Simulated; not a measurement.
# Cu3SbS4, a composed functional +U: a self-consistent calculation at fixed positions

Program: an electronic-structure code (development build), plane waves with its own PAW datasets. The cell is strained, with displaced atoms. It was generated, and needn't be a real material.

## Input

Lengths are in Å, energies in eV and positions fractional. Keys for the starting density, mixing and convergence are left out.

```yaml
crystal:
  lattice:
    - [-0.00849, 5.348528, 0.001918]
    - [5.360296, -0.00849, 0.002116]
    - [2.67379, 2.668104, -5.319479]
  atoms:
    - { symbol: Cu, position: [0.454765, 0.54234, 0.993432] }
    - { symbol: Cu, position: [0.745593, 0.235799, 0.5232] }
    - { symbol: Cu, position: [0.300272, 0.761417, 0.494931] }
    - { symbol: Sb, position: [0.004933, 0.987367, 0.011362] }
    - { symbol: S, position: [0.377935, 0.390839, 0.734924] }
    - { symbol: S, position: [0.570115, 0.142783, 0.273587] }
    - { symbol: S, position: [0.861906, 0.891989, 0.729279] }
    - { symbol: S, position: [0.157763, 0.570667, 0.263527] }
kpoints:
  mp_grid: { grid: [4, 4, 4], shift: [0.5, 0.0, 0.0] }
magnetization:
  spin_polarized: false
scf:
  occupations: { method: methfessel_paxton, width: 0.0507 }
  lower_state_search: "off"
hamiltonian:
  pseudopotentials: { kind: paw }
  xc: { exchange: { pbe: 0.11, rpbe: 0.89 }, correlation: lda }
  hubbard: { projectors: atomic, sites: [{ species: Cu, l: d, u_eff: 6.99 }] }
basis:
  ecutwfc: 420
```

## Result

- Free energy: -30221.3484 eV per cell, -3777.6685 eV per atom (its zero depends on the PAW datasets)
- Energy extrapolated to zero smearing: -30221.3481 eV per cell
- Valence electrons: 96
- k-points at the start of the run: 32
- Spin: not polarised

Electrons near each atom are the smooth valence density's integral over a sphere (radii in Å: Cu 1.40, Sb 1.40, S 1.32). The spheres may overlap, only waves up to 11 Å⁻¹ are summed, and the values aren't ionic charges.

| Atom | Electrons |
|---|---|
| Cu 1 | 19.25 |
| Cu 2 | 19.04 |
| Cu 3 | 19.05 |
| Sb 4 | 13.09 |
| S 5 | 5.62 |
| S 6 | 5.52 |
| S 7 | 5.59 |
| S 8 | 5.80 |

Eigenvalues of the Hubbard occupation matrices (for one spin):

- Cu 1 3d: 0.98 0.98 0.98 0.99 1.00
- Cu 2 3d: 0.98 0.99 0.99 0.99 0.99
- Cu 3 3d: 0.98 0.98 0.99 0.99 0.99

Long-wave Fourier components of the smooth valence density, as its integral over the cell times exp(-iG·r), in electrons:

| h k l | d, Å | Re | Im |
|---|---|---|---|
| 0 0 1 | 5.322 | -7.09 | 1.82 |
| 0 1 0 | 4.789 | -3.20 | 3.83 |
| 0 1 1 | 4.786 | -6.25 | 5.34 |
| 1 0 0 | 4.780 | -12.2 | -5.73 |
| 1 0 1 | 4.778 | -3.51 | -6.06 |
| 1 -1 0 | 3.792 | -6.88 | 13.3 |
| 1 1 1 | 3.780 | -4.78 | 6.93 |
| 1 -1 1 | 3.088 | 49.6 | 10.8 |
| 1 -1 -1 | 3.088 | 51.4 | -6.31 |
| 1 1 0 | 3.083 | 51.6 | 7.88 |
| 1 1 2 | 3.080 | 52.9 | -17.7 |
| 0 1 -1 | 2.959 | -9.54 | 4.80 |
| 1 0 -1 | 2.957 | 3.40 | -4.60 |
| 0 1 2 | 2.957 | -7.20 | 3.22 |

This state isn't known to be the ground state.
